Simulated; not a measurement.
# Rb3Cl6Sc, PBE: a self-consistent calculation at fixed positions

Program: an electronic-structure code (development build), plane waves with its own PAW datasets. The cell is strained, with displaced atoms. It was generated, and needn't be a real material.

## Input

Lengths are in Å, energies in eV and positions fractional. Keys for the starting density, mixing and convergence are left out.

```yaml
crystal:
  lattice:
    - [0.009171, 5.313908, 5.368152]
    - [5.377829, -0.003176, 5.380499]
    - [5.379295, 5.32772, -0.004641]
  atoms:
    - { symbol: Rb, position: [0.252741, 0.253054, 0.248013] }
    - { symbol: Rb, position: [0.740413, 0.748961, 0.75646] }
    - { symbol: Rb, position: [0.498142, 0.495167, 0.501671] }
    - { symbol: Cl, position: [0.228063, 0.770214, 0.775272] }
    - { symbol: Cl, position: [0.779336, 0.232973, 0.757871] }
    - { symbol: Cl, position: [0.770503, 0.234546, 0.229851] }
    - { symbol: Cl, position: [0.240712, 0.763725, 0.230667] }
    - { symbol: Cl, position: [0.77568, 0.763206, 0.227834] }
    - { symbol: Cl, position: [0.224745, 0.238835, 0.772818] }
    - { symbol: Sc, position: [0.003148, 0.0026, 0.9939] }
kpoints:
  mp_grid: { grid: [3, 3, 3], shift: [0.0, 0.5, 0.5] }
magnetization:
  spin_polarized: false
scf:
  occupations: { method: fermi_dirac }
  lower_state_search: "off"
hamiltonian:
  pseudopotentials: { kind: paw }
  xc: pbe
basis:
  ecutwfc: 420
```

## Result

- Free energy: -18434.7961 eV per cell, -1843.4796 eV per atom (its zero depends on the PAW datasets)
- Energy extrapolated to zero smearing: -18434.7961 eV per cell
- Valence electrons: 80
- k-points at the start of the run: 14
- Spin: not polarised

Electrons near each atom are the smooth valence density's integral over a sphere (radii in Å: Rb 1.40, Cl 1.28, Sc 1.40). The spheres may overlap, only waves up to 11 Å⁻¹ are summed, and the values aren't ionic charges.

| Atom | Electrons |
|---|---|
| Rb 1 | 7.42 |
| Rb 2 | 7.42 |
| Rb 3 | 7.59 |
| Cl 4 | 6.27 |
| Cl 5 | 6.27 |
| Cl 6 | 6.25 |
| Cl 7 | 6.26 |
| Cl 8 | 6.25 |
| Cl 9 | 6.27 |
| Sc 10 | 9.61 |

Long-wave Fourier components of the smooth valence density, as its integral over the cell times exp(-iG·r), in electrons:

| h k l | d, Å | Re | Im |
|---|---|---|---|
| 0 0 1 | 6.194 | 6.82 | 0.39 |
| 0 1 0 | 6.192 | 5.24 | -0.37 |
| 1 1 1 | 6.187 | 6.29 | -0.29 |
| 1 0 0 | 6.173 | 6.43 | -0.35 |
| 1 1 0 | 5.377 | 14.0 | -0.88 |
| 0 1 1 | 5.374 | 14.0 | 1.39 |
| 1 0 1 | 5.322 | 13.9 | 0.20 |
| 1 2 1 | 3.804 | 14.5 | 0.65 |
| 1 0 -1 | 3.798 | 14.8 | -1.04 |
| 0 1 -1 | 3.788 | 14.4 | 0.18 |
| 1 1 2 | 3.785 | 14.5 | 0.38 |
| 1 -1 0 | 3.778 | 14.5 | 0.71 |
| 2 1 1 | 3.776 | 14.5 | 0.96 |
| 1 2 0 | 3.243 | 1.44 | -0.69 |

This state isn't known to be the ground state.
